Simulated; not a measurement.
# Se2KRu2, PBE: a self-consistent calculation at fixed positions

Program: an electronic-structure code (development build), plane waves with its own PAW datasets. The cell is a known structure type with other elements put in, then strained and with its atoms displaced. It was generated, and needn't be a real material.

## Input

Lengths are in Å, energies in eV and positions fractional. Keys for the starting density, mixing and convergence are left out.

```yaml
crystal:
  lattice:
    - [0.045197, 3.759825, -0.080776]
    - [4.067404, 0.045197, -0.093361]
    - [2.214271, 2.039186, -6.760336]
  atoms:
    - { symbol: Se, position: [0.344145, 0.360803, 0.273417] }
    - { symbol: Se, position: [0.664579, 0.666408, 0.700324] }
    - { symbol: K, position: [0.993846, 0.978573, 0.000123] }
    - { symbol: Ru, position: [0.751046, 0.258421, 0.496433] }
    - { symbol: Ru, position: [0.250128, 0.765952, 0.493088] }
kpoints:
  mp_grid: { grid: [5, 5, 3], shift: [0.5, 0.0, 0.5] }
magnetization:
  spin_polarized: false
scf:
  occupations: { method: fermi_dirac }
  lower_state_search: "off"
hamiltonian:
  pseudopotentials: { kind: paw }
  xc: pbe
basis:
  ecutwfc: 420
```

## Result

- Free energy: -24234.7743 eV per cell, -4846.9549 eV per atom (its zero depends on the PAW datasets)
- Energy extrapolated to zero smearing: -24234.7347 eV per cell
- Valence electrons: 73
- k-points at the start of the run: 38
- Spin: not polarised

Electrons near each atom are the smooth valence density's integral over a sphere (radii in Å: Se 1.40, K 1.40, Ru 1.40). The spheres may overlap, only waves up to 11 Å⁻¹ are summed, and the values aren't ionic charges.

| Atom | Electrons |
|---|---|
| Se 1 | 15.44 |
| Se 2 | 15.60 |
| K 3 | 7.85 |
| Ru 4 | 15.50 |
| Ru 5 | 15.53 |

Long-wave Fourier components of the smooth valence density, as its integral over the cell times exp(-iG·r), in electrons:

| h k l | d, Å | Re | Im |
|---|---|---|---|
| 0 0 1 | 6.664 | -27.6 | -1.50 |
| 0 1 1 | 3.937 | -11.0 | 0.90 |
| 0 1 0 | 3.838 | -7.63 | 2.00 |
| 1 0 1 | 3.655 | -11.4 | -0.72 |
| 1 0 0 | 3.578 | -6.96 | 0.57 |
| 0 0 2 | 3.332 | 5.99 | -2.05 |
| 0 1 2 | 3.069 | 24.4 | 2.21 |
| 0 1 -1 | 2.932 | 23.7 | -2.58 |
| 1 0 2 | 2.929 | 23.4 | 2.70 |
| 1 0 -1 | 2.812 | 24.2 | -1.96 |
| 1 1 1 | 2.789 | 7.02 | 1.04 |
| 1 -1 0 | 2.729 | 7.35 | -0.54 |
| 1 1 2 | 2.631 | 20.1 | 0.46 |
| 1 -1 -1 | 2.526 | 15.2 | 0.37 |

This state isn't known to be the ground state.
